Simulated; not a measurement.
# Al4Co2S8, PBEsol: a self-consistent calculation at fixed positions

Program: an electronic-structure code (development build), plane waves with its own PAW datasets. The cell is a known structure type with other elements put in, then strained and with its atoms displaced. It was generated, and needn't be a real material.

## Input

Lengths are in Å, energies in eV and positions fractional. Keys for the starting density, mixing and convergence are left out.

```yaml
crystal:
  lattice:
    - [-0.115174, 4.959164, 5.206813]
    - [4.704334, 0.060604, 5.031035]
    - [4.796466, 4.875519, -0.031528]
  atoms:
    - { symbol: Al, position: [0.009763, 0.986846, 0.003333] }
    - { symbol: Al, position: [0.492846, 0.001077, 0.010788] }
    - { symbol: Al, position: [0.986796, 0.002206, 0.498443] }
    - { symbol: Al, position: [0.007427, 0.4963, 0.992726] }
    - { symbol: Co, position: [0.371148, 0.372045, 0.380578] }
    - { symbol: Co, position: [0.619796, 0.621704, 0.629144] }
    - { symbol: S, position: [0.22786, 0.23893, 0.242131] }
    - { symbol: S, position: [0.21771, 0.745996, 0.775712] }
    - { symbol: S, position: [0.238979, 0.243031, 0.796645] }
    - { symbol: S, position: [0.769253, 0.207045, 0.757725] }
    - { symbol: S, position: [0.798001, 0.242551, 0.234397] }
    - { symbol: S, position: [0.783474, 0.750919, 0.772723] }
    - { symbol: S, position: [0.246219, 0.793919, 0.232319] }
    - { symbol: S, position: [0.751761, 0.754515, 0.211058] }
kpoints:
  mp_grid: { grid: [3, 3, 3], shift: [0.0, 0.5, 0.0] }
magnetization:
  spin_polarized: false
scf:
  occupations: { method: fermi_dirac, width: 0.0161 }
  lower_state_search: "off"
hamiltonian:
  pseudopotentials: { kind: paw }
  xc: pbesol
basis:
  ecutwfc: 420
```

## Result

- Free energy: -19371.1943 eV per cell, -1383.6567 eV per atom (its zero depends on the PAW datasets)
- Energy extrapolated to zero smearing: -19371.1859 eV per cell
- Valence electrons: 94
- k-points at the start of the run: 14
- Spin: not polarised

Electrons near each atom are the smooth valence density's integral over a sphere (radii in Å: Al 1.40, Co 1.39, S 1.32). The spheres may overlap, only waves up to 11 Å⁻¹ are summed, and the values aren't ionic charges.

| Atom | Electrons |
|---|---|
| Al 1 | 2.53 |
| Al 2 | 2.68 |
| Al 3 | 2.70 |
| Al 4 | 3.01 |
| Co 5 | 16.35 |
| Co 6 | 16.38 |
| S 7 | 5.52 |
| S 8 | 5.50 |
| S 9 | 5.56 |
| S 10 | 5.50 |
| S 11 | 5.53 |
| S 12 | 5.54 |
| S 13 | 5.53 |
| S 14 | 5.50 |

Long-wave Fourier components of the smooth valence density, as its integral over the cell times exp(-iG·r), in electrons:

| h k l | d, Å | Re | Im |
|---|---|---|---|
| 1 0 0 | 5.842 | -13.0 | -0.96 |
| 0 0 1 | 5.715 | -12.7 | 0.44 |
| 1 1 1 | 5.665 | 10.9 | 0.46 |
| 0 1 0 | 5.578 | -14.8 | -0.37 |
| 1 1 0 | 5.130 | -0.07 | -0.75 |
| 1 0 1 | 4.886 | 0.42 | -0.06 |
| 0 1 1 | 4.805 | -0.10 | 0.06 |
| 2 1 1 | 3.590 | -28.2 | -2.38 |
| 1 0 -1 | 3.582 | 27.8 | 0.58 |
| 0 1 -1 | 3.488 | 27.4 | 2.52 |
| 1 2 1 | 3.436 | -27.4 | -1.24 |
| 1 -1 0 | 3.432 | 27.2 | 0.74 |
| 1 1 2 | 3.419 | -27.8 | 0.20 |
| 2 1 0 | 3.124 | 18.1 | 1.47 |

This state isn't known to be the ground state.
